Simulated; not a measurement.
# GdGePd2, r2SCANh: a self-consistent calculation at fixed positions

Program: an electronic-structure code (development build), plane waves with its own PAW datasets. The cell is a known structure type with other elements put in, at an estimated volume. It was generated, and needn't be a real material.

## Input

Lengths are in Å, energies in eV and positions fractional. Keys for the starting density, mixing and convergence are left out.

```yaml
crystal:
  lattice:
    - [0.0, 3.2555, 3.2555]
    - [3.2555, 0.0, 3.2555]
    - [3.2555, 3.2555, 0.0]
  atoms:
    - { symbol: Gd, position: [0.5, 0.5, 0.5] }
    - { symbol: Ge, position: [0.0, 0.0, 0.0] }
    - { symbol: Pd, position: [0.25, 0.25, 0.25] }
    - { symbol: Pd, position: [0.75, 0.75, 0.75] }
kpoints:
  mp_grid: { grid: [3, 3, 3], shift: [0, 0, 0] }
magnetization:
  spin_polarized: false
scf:
  occupations: { method: fermi_dirac }
hamiltonian:
  pseudopotentials: { kind: paw }
  xc: r2scanh
basis:
  ecutwfc: 500
```

## Result

The hybrid ran on the mesh above. Its free energy and density were then corrected to a 5×5×5 mesh, by adding the change that an r2SCAN run showed between the two meshes.

- Free energy: -27612.1311 eV per cell, -6903.0328 eV per atom (its zero depends on the PAW datasets)
- Valence electrons: 68
- Spin: not polarised

Electrons near each atom are the smooth valence density's integral over a sphere (radii in Å: Gd 1.40, Ge 1.40, Pd 1.40). The spheres may overlap, only waves up to 11 Å⁻¹ are summed, and the values aren't ionic charges.

| Atom | Electrons |
|---|---|
| Gd 1 | 16.14 |
| Ge 2 | 12.82 |
| Pd 3 | 17.46 |
| Pd 4 | 17.46 |

Long-wave Fourier components of the smooth valence density, as the integral over the cell of the density times exp(-iG·r), in electrons:

| h k l | d, Å | Re | Im |
|---|---|---|---|
| 1 1 1 | 3.759 | -1.63 | 0.00 |
| 0 0 1 | 3.759 | -1.63 | 0.00 |
| 0 1 0 | 3.759 | -1.63 | 0.00 |
| 1 0 0 | 3.759 | -1.63 | 0.00 |
| 0 1 1 | 3.256 | -3.47 | 0.00 |
| 1 0 1 | 3.256 | -3.47 | 0.00 |
| 1 1 0 | 3.256 | -3.47 | 0.00 |
| 0 1 -1 | 2.302 | 34.1 | 0.00 |
| 1 0 -1 | 2.302 | 34.1 | 0.00 |
| 1 1 2 | 2.302 | 34.1 | 0.00 |
| 1 2 1 | 2.302 | 34.1 | 0.00 |
| 1 -1 0 | 2.302 | 34.1 | 0.00 |
| 2 1 1 | 2.302 | 34.1 | 0.00 |
| 1 1 -1 | 1.963 | 0.70 | 0.00 |

This state isn't known to be the ground state. Spin polarisation was switched off, and a magnetic state may lie much lower.
